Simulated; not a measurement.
# CrRb2F6, a composed functional +U: a self-consistent calculation at fixed positions

Program: an electronic-structure code (development build), plane waves with its own PAW datasets. The cell is a slab in vacuum. It was generated, and needn't be a real material.

## Input

Lengths are in Å, energies in eV and positions fractional. Keys for the starting density, mixing and convergence are left out.

```yaml
crystal:
  lattice:
    - [5.880103, 0.0, 0.0]
    - [-3.180062, -5.157052, 0.0]
    - [0.0, 0.0, 19.44655429]
  atoms:
    - { symbol: Cr, position: [0.150398, 0.835609, 0.49682958] }
    - { symbol: Rb, position: [0.491412, 0.548114, 0.56290457] }
    - { symbol: Rb, position: [0.823817, 0.162252, 0.43709543] }
    - { symbol: F, position: [0.38585, 0.966987, 0.55233565] }
    - { symbol: F, position: [0.961083, 0.940619, 0.54505589] }
    - { symbol: F, position: [0.889107, 0.710624, 0.45166854] }
    - { symbol: F, position: [0.267011, 0.70602, 0.4430286] }
    - { symbol: F, position: [0.306041, 0.142394, 0.46102158] }
    - { symbol: F, position: [0.019344, 0.605034, 0.56235843] }
kpoints:
  mp_grid: { grid: [4, 4, 1], shift: [0.0, 0.0, 0.0] }
magnetization:
  spin_polarized: false
scf:
  occupations: { method: fermi_dirac, width: 0.0907 }
  lower_state_search: "off"
hamiltonian:
  pseudopotentials: { kind: paw }
  xc: { exchange: r2scan, correlation: pbesol }
  hubbard:
    projectors: all-electron-ortho-atomic
    sites: [{ species: Cr, l: d, u: 4.12, j: 0.86 }]
efield:
  axis: 3
  dipole_correction: true
basis:
  ecutwfc: 500
```

## Result

- Free energy: -14824.9795 eV per cell, -1647.2199 eV per atom (its zero depends on the PAW datasets)
- Energy extrapolated to zero smearing: -14824.9757 eV per cell
- Valence electrons: 74
- k-points at the start of the run: 10
- Spin: not polarised

Electrons near each atom are the smooth valence density's integral over a sphere (radii in Å: Cr 1.40, Rb 1.40, F 0.96). The spheres may overlap, only waves up to 11 Å⁻¹ are summed, and the values aren't ionic charges.

| Atom | Electrons |
|---|---|
| Cr 1 | 18.52 |
| Rb 2 | 7.48 |
| Rb 3 | 7.46 |
| F 4 | 6.92 |
| F 5 | 6.84 |
| F 6 | 6.95 |
| F 7 | 6.88 |
| F 8 | 6.85 |
| F 9 | 6.84 |

Eigenvalues of the Hubbard occupation matrices (for one spin):

- Cr 1 3d: 0.21 0.23 0.28 0.35 0.97

Long-wave Fourier components of the smooth valence density, as the integral over the cell of the density times exp(-iG·r), in electrons:

| h k l | d, Å | Re | Im |
|---|---|---|---|
| 0 0 1 | 19.447 | -69.8 | 0.43 |
| 0 0 2 | 9.723 | 58.0 | -0.64 |
| 0 0 3 | 6.482 | -41.0 | 0.48 |
| 1 -1 0 | 5.209 | -6.55 | -19.3 |
| 0 1 0 | 5.157 | 11.2 | 21.6 |
| 1 -1 1 | 5.032 | 7.39 | 21.1 |
| 1 -1 -1 | 5.032 | 4.78 | 17.1 |
| 1 0 0 | 5.005 | 13.2 | -15.9 |
| 0 1 1 | 4.985 | -13.6 | -22.6 |
| 0 1 -1 | 4.985 | -8.76 | -18.9 |
| 0 0 4 | 4.862 | 22.4 | 0.09 |
| 1 0 1 | 4.847 | -12.0 | 14.0 |
| 1 0 -1 | 4.847 | -13.6 | 17.2 |
| 1 -1 2 | 4.592 | -6.90 | -21.7 |

This state isn't known to be the ground state. Spin polarisation was switched off, and a magnetic state may lie much lower.
